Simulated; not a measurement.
# O2CH2, r2SCAN: a self-consistent calculation at fixed positions

Program: an electronic-structure code (development build), plane waves with its own PAW datasets. The system is an isolated atom, molecule or cluster in a periodic box.

## Input

Lengths are in Å, energies in eV and positions fractional. Keys for the starting density, mixing and convergence are left out.

```yaml
crystal:
  lattice:
    - [10.119838, 0.0, 0.0]
    - [0.0, 10.992417, 0.0]
    - [0.0, 0.0, 9.621123]
  atoms:
    - { symbol: O, position: [0.42528219, 0.56016053, 0.564981513] }
    - { symbol: C, position: [0.484708017, 0.457462134, 0.497046648] }
    - { symbol: O, position: [0.415710776, 0.380750327, 0.435018487] }
    - { symbol: H, position: [0.413580382, 0.619249673, 0.484149197] }
    - { symbol: H, position: [0.586419618, 0.441850216, 0.50060971] }
kpoints:
  mp_grid: { grid: [1, 1, 1], shift: [0.0, 0.0, 0.0] }
magnetization:
  spin_polarized: false
scf:
  occupations: { method: fermi_dirac, width: 0.0173 }
  lower_state_search: "off"
hamiltonian:
  pseudopotentials: { kind: paw }
  xc: r2scan
basis:
  ecutwfc: 500
```

## Result

- Free energy: -1418.4874 eV per cell, -283.6975 eV per atom (its zero depends on the PAW datasets)
- Energy extrapolated to zero smearing: -1418.4874 eV per cell
- Valence electrons: 18
- k-points at the start of the run: 1
- Spin: not polarised

Electrons near each atom are the smooth valence density's integral over a sphere (radii in Å: O 0.95, C 1.06, H 0.66). The spheres may overlap, only waves up to 11 Å⁻¹ are summed, and the values aren't ionic charges.

| Atom | Electrons |
|---|---|
| O 1 | 5.90 |
| C 2 | 5.07 |
| O 3 | 5.88 |
| H 4 | 0.91 |
| H 5 | 0.93 |

Long-wave Fourier components of the smooth valence density, as its integral over the cell times exp(-iG·r), in electrons:

| h k l | d, Å | Re | Im |
|---|---|---|---|
| 0 1 0 | 10.992 | -15.0 | -2.69 |
| 1 0 0 | 10.120 | -15.6 | -6.11 |
| 0 0 1 | 9.621 | -16.3 | -0.11 |
| 1 1 0 | 7.445 | 12.2 | 7.15 |
| 1 -1 0 | 7.445 | 13.8 | 2.60 |
| 0 1 1 | 7.240 | 11.0 | 2.05 |
| 0 1 -1 | 7.240 | 16.1 | 2.81 |
| 1 0 1 | 6.973 | 13.9 | 5.45 |
| 1 0 -1 | 6.973 | 14.2 | 5.38 |
| 1 1 1 | 5.888 | -9.09 | -4.85 |
| 1 1 -1 | 5.888 | -13.2 | -7.92 |
| 1 -1 1 | 5.888 | -14.7 | -3.05 |
| 1 -1 -1 | 5.888 | -10.2 | -1.46 |
| 0 2 0 | 5.496 | 7.85 | 3.18 |

This state isn't known to be the ground state.
